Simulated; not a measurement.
# CuMnY2Al4, PBE: a self-consistent calculation at fixed positions

Program: an electronic-structure code (development build), plane waves with its own PAW datasets. The cell is a crystal's, with a point defect. It was generated, and needn't be a real material.

## Input

Lengths are in Å, energies in eV and positions fractional. Keys for the starting density, mixing and convergence are left out.

```yaml
crystal:
  lattice:
    - [4.048001, -0.003619, 0.016991]
    - [2.028351, -4.842466, -0.033509]
    - [-0.028492, -0.058594, -6.727427]
  atoms:
    - { symbol: Cu, position: [0.821678, 0.41775, 0.741261] }
    - { symbol: Mn, position: [0.181914, 0.597772, 0.266219] }
    - { symbol: "Y", position: [0.06709, 0.846158, 0.756339] }
    - { symbol: "Y", position: [0.90106, 0.151794, 0.249303] }
    - { symbol: Al, position: [0.365671, 0.285633, 0.940132] }
    - { symbol: Al, position: [0.618578, 0.701125, 0.45389] }
    - { symbol: Al, position: [0.618534, 0.733348, 0.04507] }
    - { symbol: Al, position: [0.371054, 0.292107, 0.540672] }
kpoints:
  mp_grid: { grid: [5, 4, 3], shift: [0.5, 0.0, 0.0] }
magnetization:
  spin_polarized: false
scf:
  occupations: { method: cold, width: 0.0191 }
  lower_state_search: "off"
hamiltonian:
  pseudopotentials: { kind: paw }
  xc: pbe
basis:
  ecutwfc: 420
```

## Result

- Free energy: -20373.2405 eV per cell, -2546.6551 eV per atom (its zero depends on the PAW datasets)
- Energy extrapolated to zero smearing: -20373.2404 eV per cell
- Valence electrons: 68
- k-points at the start of the run: 31
- Spin: not polarised

Electrons near each atom are the smooth valence density's integral over a sphere (radii in Å: Cu 1.40, Mn 1.40, Y 1.40, Al 1.40). The spheres may overlap, only waves up to 11 Å⁻¹ are summed, and the values aren't ionic charges.

| Atom | Electrons |
|---|---|
| Cu 1 | 18.99 |
| Mn 2 | 14.89 |
| Y 3 | 9.08 |
| Y 4 | 9.10 |
| Al 5 | 2.34 |
| Al 6 | 2.47 |
| Al 7 | 2.34 |
| Al 8 | 2.46 |

Long-wave Fourier components of the smooth valence density, as its integral over the cell times exp(-iG·r), in electrons:

| h k l | d, Å | Re | Im |
|---|---|---|---|
| 0 0 1 | 6.726 | -2.08 | 4.19 |
| 0 1 0 | 4.840 | -17.7 | -0.82 |
| 0 1 1 | 3.962 | 7.19 | -4.27 |
| 0 1 -1 | 3.897 | -2.68 | 4.29 |
| 1 1 0 | 3.737 | 12.9 | -2.98 |
| 1 0 0 | 3.732 | 20.1 | 4.57 |
| 0 0 2 | 3.363 | -35.5 | 1.23 |
| 1 0 -1 | 3.284 | 16.7 | -2.41 |
| 1 1 -1 | 3.268 | -20.5 | 1.48 |
| 1 1 1 | 3.265 | 20.0 | -1.78 |
| 1 0 1 | 3.244 | -17.8 | 2.82 |
| 0 1 2 | 2.785 | 12.2 | 1.14 |
| 0 1 -2 | 2.740 | 16.5 | 1.53 |
| 1 2 0 | 2.526 | -11.8 | 4.82 |

This state isn't known to be the ground state.
